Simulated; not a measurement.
# CaSnB2O12Co2C2, PBE: a self-consistent calculation at fixed positions

Program: an electronic-structure code (development build), plane waves with its own PAW datasets. The cell is a stack of two films. It was generated, and needn't be a real material.

## Input

Lengths are in Å, energies in eV and positions fractional. Keys for the starting density, mixing and convergence are left out.

```yaml
crystal:
  lattice:
    - [4.579227, 0.025603, -0.022843]
    - [2.267439, -3.938339, 0.011206]
    - [-0.054642, -0.062499, 11.380545]
  atoms:
    - { symbol: Ca, position: [0.812967, 0.466859, 0.426491] }
    - { symbol: Sn, position: [0.479535, 0.150322, 0.174845] }
    - { symbol: B, position: [0.156134, 0.801468, 0.281367] }
    - { symbol: B, position: [0.826626, 0.472198, 0.070061] }
    - { symbol: O, position: [0.858776, 0.065614, 0.289149] }
    - { symbol: O, position: [0.416633, 0.84873, 0.288549] }
    - { symbol: O, position: [0.189595, 0.511913, 0.286765] }
    - { symbol: O, position: [0.121003, 0.200268, 0.066981] }
    - { symbol: O, position: [0.551487, 0.444954, 0.062633] }
    - { symbol: O, position: [0.794684, 0.765582, 0.068006] }
    - { symbol: Co, position: [0.030609, 0.990193, 0.584897] }
    - { symbol: Co, position: [0.712121, 0.651334, 0.789117] }
    - { symbol: C, position: [0.035512, 0.994244, 0.898328] }
    - { symbol: C, position: [0.379555, 0.326811, 0.685532] }
    - { symbol: O, position: [0.026018, 0.274672, 0.89983] }
    - { symbol: O, position: [0.314075, 0.726894, 0.893592] }
    - { symbol: O, position: [0.756162, 0.996407, 0.899057] }
    - { symbol: O, position: [0.35453, 0.057043, 0.687534] }
    - { symbol: O, position: [0.086471, 0.602022, 0.683867] }
    - { symbol: O, position: [0.631571, 0.33661, 0.684148] }
kpoints:
  mp_grid: { grid: [5, 5, 2], shift: [0.5, 0.0, 0.0] }
magnetization:
  spin_polarized: false
scf:
  occupations: { method: fermi_dirac }
  lower_state_search: "off"
hamiltonian:
  pseudopotentials: { kind: paw }
  xc: pbe
basis:
  ecutwfc: 420
```

## Result

- Free energy: -25707.6863 eV per cell, -1285.3843 eV per atom (its zero depends on the PAW datasets)
- Energy extrapolated to zero smearing: -25707.4486 eV per cell
- Valence electrons: 144
- k-points at the start of the run: 26
- Spin: not polarised

Electrons near each atom are the smooth valence density's integral over a sphere (radii in Å: Ca 1.40, Sn 1.40, B 1.15, O 0.95, Co 1.39, C 1.06). The spheres may overlap, only waves up to 11 Å⁻¹ are summed, and the values aren't ionic charges.

| Atom | Electrons |
|---|---|
| Ca 1 | 8.50 |
| Sn 2 | 13.06 |
| B 3 | 6.66 |
| B 4 | 6.49 |
| O 5 | 6.00 |
| O 6 | 6.00 |
| O 7 | 6.07 |
| O 8 | 5.98 |
| O 9 | 5.91 |
| O 10 | 5.98 |
| Co 11 | 16.54 |
| Co 12 | 16.68 |
| C 13 | 6.28 |
| C 14 | 6.39 |
| O 15 | 5.97 |
| O 16 | 5.94 |
| O 17 | 5.88 |
| O 18 | 5.96 |
| O 19 | 5.96 |
| O 20 | 6.15 |

Long-wave Fourier components of the smooth valence density, as its integral over the cell times exp(-iG·r), in electrons:

| h k l | d, Å | Re | Im |
|---|---|---|---|
| 0 0 1 | 11.380 | 10.2 | 12.6 |
| 0 0 2 | 5.690 | -20.2 | -9.88 |
| 1 0 0 | 3.981 | 7.87 | 9.96 |
| 0 1 0 | 3.951 | 6.72 | 0.08 |
| 1 1 0 | 3.943 | 2.71 | -9.60 |
| 0 0 3 | 3.793 | 7.15 | 5.87 |
| 1 0 -1 | 3.774 | -4.92 | -2.96 |
| 0 1 1 | 3.745 | -15.2 | -3.86 |
| 1 0 1 | 3.741 | -20.2 | 13.9 |
| 1 1 -1 | 3.729 | -24.5 | -3.10 |
| 1 1 1 | 3.722 | -2.67 | 3.99 |
| 0 1 -1 | 3.719 | 6.59 | 2.63 |
| 1 0 -2 | 3.284 | 29.3 | -2.02 |
| 0 1 2 | 3.262 | -10.5 | -19.2 |

This state isn't known to be the ground state.
